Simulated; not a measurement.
# Li6Sb2, PBE with spin-orbit coupling: a self-consistent calculation at fixed positions

Program: an electronic-structure code (development build), plane waves with its own PAW datasets. The cell is strained, with displaced atoms. It was generated, and needn't be a real material.

## Input

Lengths are in Å, energies in eV and positions fractional. Keys for the starting density, mixing and convergence are left out.

```yaml
crystal:
  lattice:
    - [-3.329896, 3.0e-05, 3.285101]
    - [3.333499, -0.00149, 3.288705]
    - [-0.00152, 6.475672, -0.00146]
  atoms:
    - { symbol: Li, position: [0.95054, 0.445483, 0.250455] }
    - { symbol: Li, position: [0.491892, 0.988244, 0.748137] }
    - { symbol: Li, position: [0.031156, 0.516963, 0.813496] }
    - { symbol: Li, position: [0.472924, 0.086414, 0.257005] }
    - { symbol: Sb, position: [0.013699, 0.014996, 0.989521] }
    - { symbol: Sb, position: [0.509639, 0.520192, 0.527196] }
    - { symbol: Li, position: [0.986525, 0.913714, 0.538612] }
    - { symbol: Li, position: [0.546795, 0.526679, 0.02596] }
kpoints:
  mp_grid: { grid: [4, 4, 3], shift: [0.5, 0.5, 0.0] }
magnetization:
  noncollinear: true
  spin_orbit: true
scf:
  occupations: { method: fermi_dirac, width: 0.0635 }
hamiltonian:
  pseudopotentials: { kind: paw_fr }
  xc: pbe
basis:
  ecutwfc: 420
```

## Result

- Free energy: -14206.3710 eV per cell, -1775.7964 eV per atom (its zero depends on the PAW datasets)
- Energy extrapolated to zero smearing: -14206.3709 eV per cell
- Valence electrons: 48
- k-points at the start of the run: 24
- Spin: spinor wavefunctions, with every site's spin moment under 0.01 μB

Electrons near each atom are the smooth valence density's integral over a sphere (radii in Å: Li 1.40, Sb 1.40). The spheres may overlap, only waves up to 11 Å⁻¹ are summed, and the values aren't ionic charges.

| Atom | Electrons |
|---|---|
| Li 1 | 2.75 |
| Li 2 | 2.83 |
| Li 3 | 2.87 |
| Li 4 | 2.72 |
| Sb 5 | 13.26 |
| Sb 6 | 13.22 |
| Li 7 | 2.57 |
| Li 8 | 2.54 |

Long-wave Fourier components of the smooth valence density, as its integral over the cell times exp(-iG·r), in electrons:

| h k l | d, Å | Re | Im |
|---|---|---|---|
| 0 0 1 | 6.476 | 1.02 | 3.15 |
| 0 1 0 | 4.682 | -0.44 | 0.41 |
| 1 0 0 | 4.677 | -0.04 | 0.31 |
| 0 1 -1 | 3.796 | 18.9 | -2.95 |
| 0 1 1 | 3.793 | 13.8 | -2.89 |
| 1 0 1 | 3.792 | 18.8 | -1.68 |
| 1 0 -1 | 3.792 | 17.2 | -0.86 |
| 1 -1 0 | 3.332 | 15.6 | -1.41 |
| 1 1 0 | 3.287 | 14.9 | -3.37 |
| 0 0 2 | 3.238 | 14.6 | -1.93 |
| 1 -1 1 | 2.963 | -1.58 | 2.04 |
| 1 -1 -1 | 2.962 | 1.00 | -1.69 |
| 1 1 -1 | 2.932 | 0.46 | -3.45 |
| 1 1 1 | 2.930 | -0.99 | 0.20 |

This state isn't known to be the ground state.
